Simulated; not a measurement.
# Ni2Ga4Nd2, PBE +U: a self-consistent calculation at fixed positions

Program: an electronic-structure code (development build), plane waves with its own PAW datasets. The cell matches entry 1523732 of the Crystallography Open Database, at 1.006 times its volume per atom.

## Input

Lengths are in Å, energies in eV and positions fractional. Keys for the starting density, mixing and convergence are left out.

```yaml
crystal:
  lattice:
    - [2.10035931, 8.80026499, 0.0]
    - [2.10035931, -8.80026499, 0.0]
    - [0.0, 0.0, -4.1415959]
  atoms:
    - { symbol: Ni, position: [0.416, 0.584, 0.5], spin: 2.0 }
    - { symbol: Ni, position: [0.584, 0.416, 0.5], spin: 2.0 }
    - { symbol: Ga, position: [0.0, 0.0, 0.5] }
    - { symbol: Nd, position: [0.136, 0.864, 0.0], spin: 3.0 }
    - { symbol: Nd, position: [0.864, 0.136, 0.0], spin: 3.0 }
    - { symbol: Ga, position: [0.288, 0.712, 0.5] }
    - { symbol: Ga, position: [0.712, 0.288, 0.5] }
    - { symbol: Ga, position: [0.5, 0.5, 0.0] }
kpoints:
  mp_grid: { grid: [5, 5, 4], shift: [0.5, 0.5, 0.5] }
magnetization:
  spin_polarized: true
scf:
  occupations: { method: fermi_dirac }
hamiltonian:
  pseudopotentials: { kind: paw }
  xc: pbe
  hubbard:
    projectors: all-electron-ortho-atomic
    sites:
      - { species: Nd, l: f, u: 3.18, j: 0.59 }
      - { species: Ni, l: d, u: 5.15, j: 0.81 }
basis:
  ecutwfc: 420
```

## Result

- Free energy: -41474.5392 eV per cell, -5184.3174 eV per atom (its zero depends on the PAW datasets)
- Energy extrapolated to zero smearing: -41474.4533 eV per cell
- Valence electrons: 116
- k-points at the start of the run: 50 (the crystal's symmetry wasn't imposed)
- Spin: collinear
- Total spin moment of the cell: about 6.4 μB

Electrons near each atom are the smooth valence density's integral over a sphere (radii in Å: Ni 1.38, Ga 1.40, Nd 1.40). The spheres may overlap, only waves up to 11 Å⁻¹ are summed, and the values aren't ionic charges. The spin moments are the program's own, from other spheres that don't overlap.

| Atom | Electrons | Spin moment, μB |
|---|---|---|
| Ni 1 | 17.89 | 0.01 |
| Ni 2 | 17.89 | 0.01 |
| Ga 3 | 12.20 | 0.00 |
| Nd 4 | 11.50 | 3.05 |
| Nd 5 | 11.50 | 3.05 |
| Ga 6 | 12.30 | 0.00 |
| Ga 7 | 12.30 | 0.00 |
| Ga 8 | 12.22 | 0.00 |

Long-wave Fourier components of the smooth valence density, as its integral over the cell times exp(-iG·r), in electrons:

| h k l | d, Å | Re | Im |
|---|---|---|---|
| 1 -1 0 | 8.800 | 16.4 | 0.00 |
| 2 -2 0 | 4.400 | -0.47 | 0.00 |
| 0 0 1 | 4.142 | -34.1 | 0.00 |
| 0 1 0 | 4.086 | -20.0 | 0.00 |
| 1 0 0 | 4.086 | -20.0 | 0.00 |
| 1 -1 1 | 3.747 | 0.98 | 0.00 |
| 1 -1 -1 | 3.747 | 0.98 | 0.00 |
| 1 -2 0 | 3.416 | 0.61 | 0.00 |
| 2 -1 0 | 3.416 | 0.61 | 0.00 |
| 2 -2 1 | 3.016 | -8.87 | 0.00 |
| 2 -2 -1 | 3.016 | -8.87 | 0.00 |
| 3 -3 0 | 2.933 | -6.72 | 0.00 |
| 0 1 1 | 2.909 | 17.8 | 0.00 |
| 0 1 -1 | 2.909 | 17.8 | 0.00 |

This state isn't known to be the ground state. An open f shell has many self-consistent states, and a run often ends in a higher one.
